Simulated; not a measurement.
# O6W2, r2SCAN: a self-consistent calculation at fixed positions

Program: an electronic-structure code (development build), plane waves with its own PAW datasets. The cell is strained, with displaced atoms. It was generated, and needn't be a real material.

## Input

Lengths are in Å, energies in eV and positions fractional. Keys for the starting density, mixing and convergence are left out.

```yaml
crystal:
  lattice:
    - [5.68176613, 0.08465255, 0.01674106]
    - [0.08465255, 5.62251378, 0.07841334]
    - [0.01128018, 0.05283519, 3.86949285]
  atoms:
    - { symbol: O, position: [0.26404411, 0.25084844, 0.52528134] }
    - { symbol: O, position: [0.76400849, 0.74179789, 0.52171655] }
    - { symbol: W, position: [0.24582529, 0.24144457, 0.92604163] }
    - { symbol: W, position: [0.73864709, 0.7780591, 0.07990642] }
    - { symbol: O, position: [0.00485363, 0.00165216, 0.02607718] }
    - { symbol: O, position: [0.50192548, 0.00610761, 0.99816108] }
    - { symbol: O, position: [0.51298834, 0.49664448, 0.96105333] }
    - { symbol: O, position: [0.00525503, 0.4971077, 0.96055684] }
kpoints:
  mp_grid: { grid: [3, 3, 5], shift: [0.5, 0.5, 0.0] }
magnetization:
  spin_polarized: false
scf:
  occupations: { method: gaussian, width: 0.0102 }
  lower_state_search: "off"
hamiltonian:
  pseudopotentials: { kind: paw }
  xc: r2scan
basis:
  ecutwfc: 500
```

## Result

- Free energy: -24205.5711 eV per cell, -3025.6964 eV per atom (its zero depends on the PAW datasets)
- Energy extrapolated to zero smearing: -24205.5711 eV per cell
- Valence electrons: 64
- k-points at the start of the run: 23
- Spin: not polarised

Electrons near each atom are the smooth valence density's integral over a sphere (radii in Å: O 0.95, W 1.40). The spheres may overlap, only waves up to 11 Å⁻¹ are summed, and the values aren't ionic charges.

| Atom | Electrons |
|---|---|
| O 1 | 6.11 |
| O 2 | 5.83 |
| W 3 | 13.83 |
| W 4 | 13.04 |
| O 5 | 5.72 |
| O 6 | 5.83 |
| O 7 | 5.60 |
| O 8 | 5.65 |

Long-wave Fourier components of the smooth valence density, as the integral over the cell of the density times exp(-iG·r), in electrons:

| h k l | d, Å | Re | Im |
|---|---|---|---|
| 1 0 0 | 5.680 | -0.45 | 0.16 |
| 0 1 0 | 5.619 | 2.02 | -0.65 |
| 1 1 0 | 4.056 | -28.3 | 0.70 |
| 1 -1 0 | 3.936 | 27.6 | 0.38 |
| 0 0 1 | 3.868 | 25.7 | 2.94 |
| 0 1 1 | 3.228 | 9.25 | -4.20 |
| 1 0 1 | 3.205 | 6.79 | -0.56 |
| 1 0 -1 | 3.189 | -7.46 | 0.37 |
| 0 1 -1 | 3.146 | -5.12 | 2.74 |
| 2 0 0 | 2.840 | -4.42 | -1.22 |
| 1 1 1 | 2.833 | -2.70 | -2.43 |
| 0 2 0 | 2.809 | -4.04 | 1.15 |
| 1 -1 -1 | 2.781 | 1.82 | 1.46 |
| 1 1 -1 | 2.767 | -3.55 | 1.25 |

This state isn't known to be the ground state.
